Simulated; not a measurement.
# Y2Pd4Sn2, a composed functional: a self-consistent calculation at fixed positions

Program: an electronic-structure code (development build), plane waves with its own PAW datasets. The cell is strained, with displaced atoms. It was generated, and needn't be a real material.

## Input

Lengths are in Å, energies in eV and positions fractional. Keys for the starting density, mixing and convergence are left out.

```yaml
crystal:
  lattice:
    - [-3.322997, 0.035977, 3.38472]
    - [3.573976, 0.230715, 3.635699]
    - [0.194738, 6.371678, 0.266692]
  atoms:
    - { symbol: "Y", position: [0.008359, 0.972391, 0.517549] }
    - { symbol: "Y", position: [0.486871, 0.471434, 0.001778] }
    - { symbol: Pd, position: [0.018615, 0.4911, 0.256251] }
    - { symbol: Pd, position: [0.506726, 0.004915, 0.746184] }
    - { symbol: Pd, position: [0.022887, 0.51656, 0.748476] }
    - { symbol: Pd, position: [0.501377, 0.985643, 0.234454] }
    - { symbol: Sn, position: [0.009859, 0.990455, 0.999842] }
    - { symbol: Sn, position: [0.497856, 0.494596, 0.504292] }
kpoints:
  mp_grid: { grid: [2, 2, 2], shift: [0, 0, 0] }
magnetization:
  spin_polarized: false
scf:
  occupations: { method: fermi_dirac }
hamiltonian:
  pseudopotentials: { kind: paw }
  xc: { exchange: pbe, correlation: pbe, exx: { coeff: 0.442 } }
basis:
  ecutwfc: 420
```

## Result

The hybrid ran on the mesh above. Its free energy and density were then corrected to a 4×4×3 mesh, by adding the change that a PBE run showed between the two meshes.

- Free energy: -47679.0476 eV per cell, -5959.8810 eV per atom (its zero depends on the PAW datasets)
- Valence electrons: 122
- k-points at the start of the run: 8
- Spin: not polarised

Electrons near each atom are the smooth valence density's integral over a sphere (radii in Å: Y 1.40, Pd 1.40, Sn 1.40). The spheres may overlap, only waves up to 11 Å⁻¹ are summed, and the values aren't ionic charges.

| Atom | Electrons |
|---|---|
| Y 1 | 8.91 |
| Y 2 | 8.89 |
| Pd 3 | 17.42 |
| Pd 4 | 17.46 |
| Pd 5 | 17.49 |
| Pd 6 | 17.42 |
| Sn 7 | 12.29 |
| Sn 8 | 12.31 |

Long-wave Fourier components of the smooth valence density, as the integral over the cell of the density times exp(-iG·r), in electrons:

| h k l | d, Å | Re | Im |
|---|---|---|---|
| 0 0 1 | 6.350 | 0.44 | 1.31 |
| 0 1 0 | 5.079 | 0.03 | 1.89 |
| 1 0 0 | 4.742 | -0.29 | -5.06 |
| 0 1 1 | 4.166 | 7.64 | -0.62 |
| 1 0 1 | 3.826 | 4.61 | -0.14 |
| 0 1 -1 | 3.793 | 8.86 | -1.96 |
| 1 0 -1 | 3.774 | 4.72 | -1.05 |
| 1 1 0 | 3.495 | -21.4 | 6.69 |
| 1 -1 0 | 3.438 | -21.5 | 0.94 |
| 0 0 2 | 3.175 | -20.8 | -4.06 |
| 1 1 1 | 3.166 | -4.65 | 1.26 |
| 1 -1 -1 | 3.095 | -3.00 | -0.58 |
| 1 1 -1 | 2.967 | 3.62 | -0.87 |
| 1 -1 1 | 2.956 | 2.46 | 0.32 |

This state isn't known to be the ground state.
